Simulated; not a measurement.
# Lu2Na6O8, r2SCAN: a self-consistent calculation at fixed positions

Program: an electronic-structure code (development build), plane waves with its own PAW datasets. The cell is a known structure type with other elements put in, at an estimated volume. It was generated, and needn't be a real material.

## Input

Lengths are in Å, energies in eV and positions fractional. Keys for the starting density, mixing and convergence are left out.

```yaml
crystal:
  lattice:
    - [0.0, 4.796413, 3.311271]
    - [0.0, -4.796413, 3.311271]
    - [6.622631, 0.0, -3.311271]
  atoms:
    - { symbol: Lu, position: [0.1315, 0.1315, 0.263] }
    - { symbol: Lu, position: [0.8685, 0.8685, 0.737] }
    - { symbol: Na, position: [0.614, 0.614, 0.228] }
    - { symbol: Na, position: [0.386, 0.386, 0.772] }
    - { symbol: Na, position: [0.5, 0.0, 0.0] }
    - { symbol: Na, position: [0.0, 0.5, 0.0] }
    - { symbol: Na, position: [0.75, 0.25, 0.5] }
    - { symbol: Na, position: [0.25, 0.75, 0.5] }
    - { symbol: O, position: [0.75, 0.75, 0.0] }
    - { symbol: O, position: [0.25, 0.25, 0.0] }
    - { symbol: O, position: [0.5, 0.5, 0.5] }
    - { symbol: O, position: [0.0, 0.0, 0.5] }
    - { symbol: O, position: [0.3869, 0.9157, 0.3026] }
    - { symbol: O, position: [0.6131, 0.0843, 0.6974] }
    - { symbol: O, position: [0.9157, 0.3869, 0.3026] }
    - { symbol: O, position: [0.0843, 0.6131, 0.6974] }
kpoints:
  mp_grid: { grid: [4, 4, 3], shift: [0.0, 0.0, 0.5] }
magnetization:
  spin_polarized: false
scf:
  occupations: { method: fermi_dirac }
  lower_state_search: "off"
hamiltonian:
  pseudopotentials: { kind: paw }
  xc: r2scan
basis:
  ecutwfc: 500
```

## Result

- Free energy: -42975.2347 eV per cell, -2685.9522 eV per atom (its zero depends on the PAW datasets)
- Energy extrapolated to zero smearing: -42974.9303 eV per cell
- Valence electrons: 152
- k-points at the start of the run: 17
- Spin: not polarised

Electrons near each atom are the smooth valence density's integral over a sphere (radii in Å: Lu 1.40, Na 1.40, O 0.95). The spheres may overlap, only waves up to 11 Å⁻¹ are summed, and the values aren't ionic charges.

| Atom | Electrons |
|---|---|
| Lu 1 | 22.90 |
| Lu 2 | 22.90 |
| Na 3 | 8.48 |
| Na 4 | 8.48 |
| Na 5 | 8.34 |
| Na 6 | 8.34 |
| Na 7 | 8.94 |
| Na 8 | 8.94 |
| O 9 | 5.61 |
| O 10 | 5.61 |
| O 11 | 5.59 |
| O 12 | 5.59 |
| O 13 | 5.52 |
| O 14 | 5.52 |
| O 15 | 5.52 |
| O 16 | 5.52 |

Long-wave Fourier components of the smooth valence density, as its integral over the cell times exp(-iG·r), in electrons:

| h k l | d, Å | Re | Im |
|---|---|---|---|
| 0 0 1 | 6.623 | -9.02 | 0.00 |
| 0 1 0 | 5.040 | 18.1 | 0.00 |
| 0 1 -1 | 5.040 | 18.1 | 0.00 |
| 1 0 0 | 5.040 | 18.1 | 0.00 |
| 1 0 -1 | 5.040 | 18.1 | 0.00 |
| 1 -1 0 | 4.796 | 26.8 | 0.00 |
| 1 -1 1 | 3.885 | 5.67 | 0.00 |
| 1 -1 -1 | 3.885 | 5.67 | 0.00 |
| 1 0 1 | 3.431 | -23.0 | 0.00 |
| 1 0 -2 | 3.431 | -23.0 | 0.00 |
| 0 1 1 | 3.431 | -23.0 | 0.00 |
| 0 1 -2 | 3.431 | -23.0 | 0.00 |
| 0 0 2 | 3.311 | -17.2 | 0.00 |
| 1 1 -1 | 3.311 | 22.0 | 0.00 |

This state isn't known to be the ground state.
